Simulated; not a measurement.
# C8H8, r2SCAN: a self-consistent calculation at fixed positions

Program: an electronic-structure code (development build), plane waves with its own PAW datasets. The cell is strained, with displaced atoms. It was generated, and needn't be a real material.

## Input

Lengths are in Å, energies in eV and positions fractional. Keys for the starting density, mixing and convergence are left out.

```yaml
crystal:
  lattice:
    - [6.05483, 0.100696, -0.134736]
    - [0.100696, 5.802343, 0.031724]
    - [-0.134736, 0.031724, 5.965692]
  atoms:
    - { symbol: C, position: [0.054156, 0.05034, 0.055518] }
    - { symbol: C, position: [0.450826, 0.946281, 0.557029] }
    - { symbol: C, position: [0.556806, 0.447489, 0.946834] }
    - { symbol: C, position: [0.94438, 0.55498, 0.450081] }
    - { symbol: C, position: [0.951198, 0.941741, 0.938633] }
    - { symbol: C, position: [0.552788, 0.060892, 0.445279] }
    - { symbol: C, position: [0.446623, 0.552063, 0.049762] }
    - { symbol: C, position: [0.058677, 0.446724, 0.560565] }
    - { symbol: H, position: [0.145932, 0.151801, 0.153319] }
    - { symbol: H, position: [0.352662, 0.847167, 0.65307] }
    - { symbol: H, position: [0.651389, 0.352326, 0.851535] }
    - { symbol: H, position: [0.855067, 0.650308, 0.344027] }
    - { symbol: H, position: [0.851945, 0.846517, 0.856629] }
    - { symbol: H, position: [0.645265, 0.157764, 0.35336] }
    - { symbol: H, position: [0.345479, 0.657495, 0.156971] }
    - { symbol: H, position: [0.152584, 0.342727, 0.654167] }
kpoints:
  mp_grid: { grid: [3, 3, 3], shift: [0.0, 0.5, 0.5] }
magnetization:
  spin_polarized: false
scf:
  occupations: { method: gaussian, width: 0.0226 }
  lower_state_search: "off"
hamiltonian:
  pseudopotentials: { kind: paw }
  xc: r2scan
basis:
  ecutwfc: 500
```

## Result

- Free energy: -2129.1177 eV per cell, -133.0699 eV per atom (its zero depends on the PAW datasets)
- Energy extrapolated to zero smearing: -2129.1177 eV per cell
- Valence electrons: 40
- k-points at the start of the run: 14
- Spin: not polarised

Electrons near each atom are the smooth valence density's integral over a sphere (radii in Å: C 1.06, H 0.66). The spheres may overlap, only waves up to 11 Å⁻¹ are summed, and the values aren't ionic charges.

| Atom | Electrons |
|---|---|
| C 1 | 4.82 |
| C 2 | 4.71 |
| C 3 | 4.92 |
| C 4 | 4.90 |
| C 5 | 4.87 |
| C 6 | 4.76 |
| C 7 | 4.81 |
| C 8 | 4.90 |
| H 9 | 0.96 |
| H 10 | 0.91 |
| H 11 | 0.98 |
| H 12 | 1.00 |
| H 13 | 1.03 |
| H 14 | 0.97 |
| H 15 | 0.83 |
| H 16 | 1.00 |

Long-wave Fourier components of the smooth valence density, as the integral over the cell of the density times exp(-iG·r), in electrons:

| h k l | d, Å | Re | Im |
|---|---|---|---|
| 1 0 0 | 6.048 | 0.01 | -0.05 |
| 0 0 1 | 5.961 | 0.05 | 0.43 |
| 0 1 0 | 5.800 | -0.11 | 0.04 |
| 1 0 -1 | 4.344 | 0.03 | -0.17 |
| 1 1 0 | 4.260 | 0.07 | 0.22 |
| 0 1 1 | 4.182 | -0.14 | 0.16 |
| 1 0 1 | 4.153 | 0.10 | 0.11 |
| 0 1 -1 | 4.132 | 0.08 | 0.36 |
| 1 -1 0 | 4.116 | 0.10 | -0.44 |
| 1 1 -1 | 3.504 | 19.5 | -0.13 |
| 1 -1 -1 | 3.451 | 19.4 | -0.22 |
| 1 1 1 | 3.429 | 19.2 | -0.38 |
| 1 -1 1 | 3.326 | 18.5 | -0.17 |
| 2 0 0 | 3.024 | 13.8 | -0.38 |

This state isn't known to be the ground state.
